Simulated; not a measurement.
# ReNiO6Er2, r2SCAN: a self-consistent calculation at fixed positions

Program: an electronic-structure code (development build), plane waves with its own PAW datasets. The cell is a known structure type with other elements put in, at an estimated volume. It was generated, and needn't be a real material.

## Input

Lengths are in Å, energies in eV and positions fractional. Keys for the starting density, mixing and convergence are left out.

```yaml
crystal:
  lattice:
    - [0.0, 5.33797, 0.0]
    - [5.33797, 0.0, 0.0]
    - [2.668985, 2.668985, -3.811]
  atoms:
    - { symbol: Re, position: [0.5, 0.5, 0.0] }
    - { symbol: Ni, position: [0.0, 0.0, 0.0] }
    - { symbol: O, position: [0.2277, 0.2861, 0.0] }
    - { symbol: O, position: [0.2861, 0.7723, 0.0] }
    - { symbol: O, position: [0.7723, 0.7139, 0.0] }
    - { symbol: O, position: [0.7139, 0.2277, 0.0] }
    - { symbol: O, position: [0.2571, 0.2571, 0.4858] }
    - { symbol: O, position: [0.7429, 0.7429, 0.5142] }
    - { symbol: Er, position: [0.75, 0.25, 0.5] }
    - { symbol: Er, position: [0.25, 0.75, 0.5] }
kpoints:
  mp_grid: { grid: [4, 4, 5], shift: [0.5, 0.5, 0.0] }
magnetization:
  spin_polarized: false
scf:
  occupations: { method: fermi_dirac, width: 0.1318 }
  lower_state_search: standard
hamiltonian:
  pseudopotentials: { kind: paw }
  xc: r2scan
basis:
  ecutwfc: 500
```

## Result

- Free energy: -44336.8658 eV per cell, -4433.6866 eV per atom (its zero depends on the PAW datasets)
- Energy extrapolated to zero smearing: -44336.1675 eV per cell
- Valence electrons: 113
- k-points at the start of the run: 40
- Spin: not polarised

Electrons near each atom are the smooth valence density's integral over a sphere (radii in Å: Re 1.40, Ni 1.38, O 0.95, Er 1.40). The spheres may overlap, only waves up to 11 Å⁻¹ are summed, and the values aren't ionic charges.

| Atom | Electrons |
|---|---|
| Re 1 | 15.64 |
| Ni 2 | 18.48 |
| O 3 | 5.87 |
| O 4 | 5.87 |
| O 5 | 5.87 |
| O 6 | 5.87 |
| O 7 | 5.85 |
| O 8 | 5.85 |
| Er 9 | 19.93 |
| Er 10 | 19.93 |

Long-wave Fourier components of the smooth valence density, as its integral over the cell times exp(-iG·r), in electrons:

| h k l | d, Å | Re | Im |
|---|---|---|---|
| 0 1 0 | 4.372 | 3.32 | 0.00 |
| 0 1 1 | 4.372 | 3.32 | 0.00 |
| 1 0 0 | 4.372 | 3.32 | 0.00 |
| 1 0 1 | 4.372 | 3.32 | 0.00 |
| 0 0 1 | 3.811 | 1.83 | 0.00 |
| 1 1 1 | 3.775 | 1.09 | 0.00 |
| 1 -1 0 | 3.775 | 1.09 | 0.00 |
| 1 1 0 | 2.682 | 38.1 | 0.00 |
| 1 1 2 | 2.682 | 38.1 | 0.00 |
| 1 -1 1 | 2.682 | 38.1 | 0.00 |
| 1 -1 -1 | 2.682 | 38.1 | 0.00 |
| 0 2 1 | 2.669 | 39.7 | 0.00 |
| 2 0 1 | 2.669 | 39.7 | 0.00 |
| 0 1 2 | 2.294 | 6.25 | 0.00 |

This state isn't known to be the ground state.
